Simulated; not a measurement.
# Ni2Cl4, PBE +U: a self-consistent calculation at fixed positions

Program: an electronic-structure code (development build), plane waves with its own PAW datasets. The cell is a known structure type with other elements put in, at an estimated volume. It was generated, and needn't be a real material.

## Input

Lengths are in Å, energies in eV and positions fractional. Keys for the starting density, mixing and convergence are left out.

```yaml
crystal:
  lattice:
    - [5.63782293, 0.0, 0.0]
    - [0.0, 5.63782293, 0.0]
    - [0.0, 0.0, 3.70603236]
  atoms:
    - { symbol: Ni, position: [0.0, 0.0, 0.0], spin: 2.0 }
    - { symbol: Ni, position: [0.5, 0.5, 0.5], spin: 2.0 }
    - { symbol: Cl, position: [0.304, 0.304, 0.0] }
    - { symbol: Cl, position: [0.696, 0.696, 0.0] }
    - { symbol: Cl, position: [0.804, 0.196, 0.5] }
    - { symbol: Cl, position: [0.196, 0.804, 0.5] }
kpoints:
  mp_grid: { grid: [3, 3, 5], shift: [0.0, 0.0, 0.0] }
magnetization:
  spin_polarized: true
scf:
  occupations: { method: fermi_dirac }
  lower_state_search: full
hamiltonian:
  pseudopotentials: { kind: paw }
  xc: pbe
  hubbard:
    projectors: all-electron-ortho-atomic
    sites: [{ species: Ni, l: d, u_eff: 6.48 }]
basis:
  ecutwfc: 420
```

## Result

- Free energy: -15998.2623 eV per cell, -2666.3770 eV per atom (its zero depends on the PAW datasets)
- Energy extrapolated to zero smearing: -15998.2623 eV per cell
- Valence electrons: 64
- k-points at the start of the run: 23 (the crystal's symmetry wasn't imposed)
- Spin: collinear
- Total spin moment of the cell: about 0.0 μB

Electrons near each atom are the smooth valence density's integral over a sphere (radii in Å: Ni 1.38, Cl 1.28). The spheres may overlap, only waves up to 11 Å⁻¹ are summed, and the values aren't ionic charges. The spin moments are the program's own, from other spheres that don't overlap.

| Atom | Electrons | Spin moment, μB |
|---|---|---|
| Ni 1 | 17.13 | -1.70 |
| Ni 2 | 17.13 | 1.70 |
| Cl 3 | 6.28 | 0.03 |
| Cl 4 | 6.28 | 0.03 |
| Cl 5 | 6.28 | -0.03 |
| Cl 6 | 6.28 | -0.03 |

Long-wave Fourier components of the smooth valence density, as its integral over the cell times exp(-iG·r), in electrons:

| h k l | d, Å | Re | Im |
|---|---|---|---|
| 1 1 0 | 3.986 | 31.8 | 0.00 |
| 1 -1 0 | 3.986 | 31.8 | 0.00 |
| 0 1 1 | 3.097 | 22.3 | 0.00 |
| 0 1 -1 | 3.097 | 22.3 | 0.00 |
| 1 0 1 | 3.097 | 22.3 | 0.00 |
| 1 0 -1 | 3.097 | 22.3 | 0.00 |
| 0 2 0 | 2.819 | 16.2 | 0.00 |
| 2 0 0 | 2.819 | 16.2 | 0.00 |
| 1 1 1 | 2.714 | -10.7 | 0.00 |
| 1 1 -1 | 2.714 | -10.7 | 0.00 |
| 1 -1 1 | 2.714 | 10.7 | 0.00 |
| 1 -1 -1 | 2.714 | 10.7 | 0.00 |
| 1 2 0 | 2.521 | 6.22 | 0.00 |
| 1 -2 0 | 2.521 | -6.22 | 0.00 |

This state isn't known to be the ground state.
